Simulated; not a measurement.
# LiRhO2, PBE: a self-consistent calculation at fixed positions

Program: an electronic-structure code (development build), plane waves with its own PAW datasets. The cell is a known structure type with other elements put in, at an estimated volume. It was generated, and needn't be a real material.

## Input

Lengths are in Å, energies in eV and positions fractional. Keys for the starting density, mixing and convergence are left out.

```yaml
crystal:
  lattice:
    - [0.7693908, -2.74361391, 0.0]
    - [0.0, 1.47968285, -2.4351402]
    - [4.50713421, 2.74361391, 0.0]
  atoms:
    - { symbol: Li, position: [0.0, 0.0, 0.0] }
    - { symbol: Rh, position: [0.5, 0.5, 0.5] }
    - { symbol: O, position: [0.222, 0.778, 0.666] }
    - { symbol: O, position: [0.778, 0.222, 0.334] }
kpoints:
  mp_grid: { grid: [7, 7, 4], shift: [0.0, 0.0, 0.0] }
magnetization:
  spin_polarized: false
scf:
  occupations: { method: methfessel_paxton, width: 0.0279 }
  lower_state_search: "off"
hamiltonian:
  pseudopotentials: { kind: paw }
  xc: pbe
basis:
  ecutwfc: 420
```

## Result

- Free energy: -7738.8869 eV per cell, -1934.7217 eV per atom (its zero depends on the PAW datasets)
- Energy extrapolated to zero smearing: -7738.8869 eV per cell
- Valence electrons: 32
- k-points at the start of the run: 60
- Spin: not polarised

Electrons near each atom are the smooth valence density's integral over a sphere (radii in Å: Li 1.40, Rh 1.40, O 0.95). The spheres may overlap, only waves up to 11 Å⁻¹ are summed, and the values aren't ionic charges.

| Atom | Electrons |
|---|---|
| Li 1 | 2.71 |
| Rh 2 | 18.67 |
| O 3 | 6.03 |
| O 4 | 6.03 |

Long-wave Fourier components of the smooth valence density, as its integral over the cell times exp(-iG·r), in electrons:

| h k l | d, Å | Re | Im |
|---|---|---|---|
| 0 0 1 | 5.013 | -17.2 | 0.00 |
| 0 0 2 | 2.507 | 6.63 | 0.00 |
| 0 1 0 | 2.435 | -5.84 | 0.00 |
| 1 0 0 | 2.435 | -5.84 | 0.00 |
| 1 -1 -1 | 2.435 | -5.84 | 0.00 |
| 0 1 1 | 2.345 | 3.08 | 0.00 |
| 1 0 -1 | 2.345 | 3.08 | 0.00 |
| 1 -1 0 | 2.345 | 3.08 | 0.00 |
| 1 0 1 | 2.063 | 13.4 | 0.00 |
| 1 -1 -2 | 2.063 | 13.4 | 0.00 |
| 0 1 -1 | 2.063 | 13.4 | 0.00 |
| 1 -1 1 | 1.908 | -0.45 | 0.00 |
| 0 1 2 | 1.908 | -0.45 | 0.00 |
| 1 0 -2 | 1.908 | -0.45 | 0.00 |

This state isn't known to be the ground state.
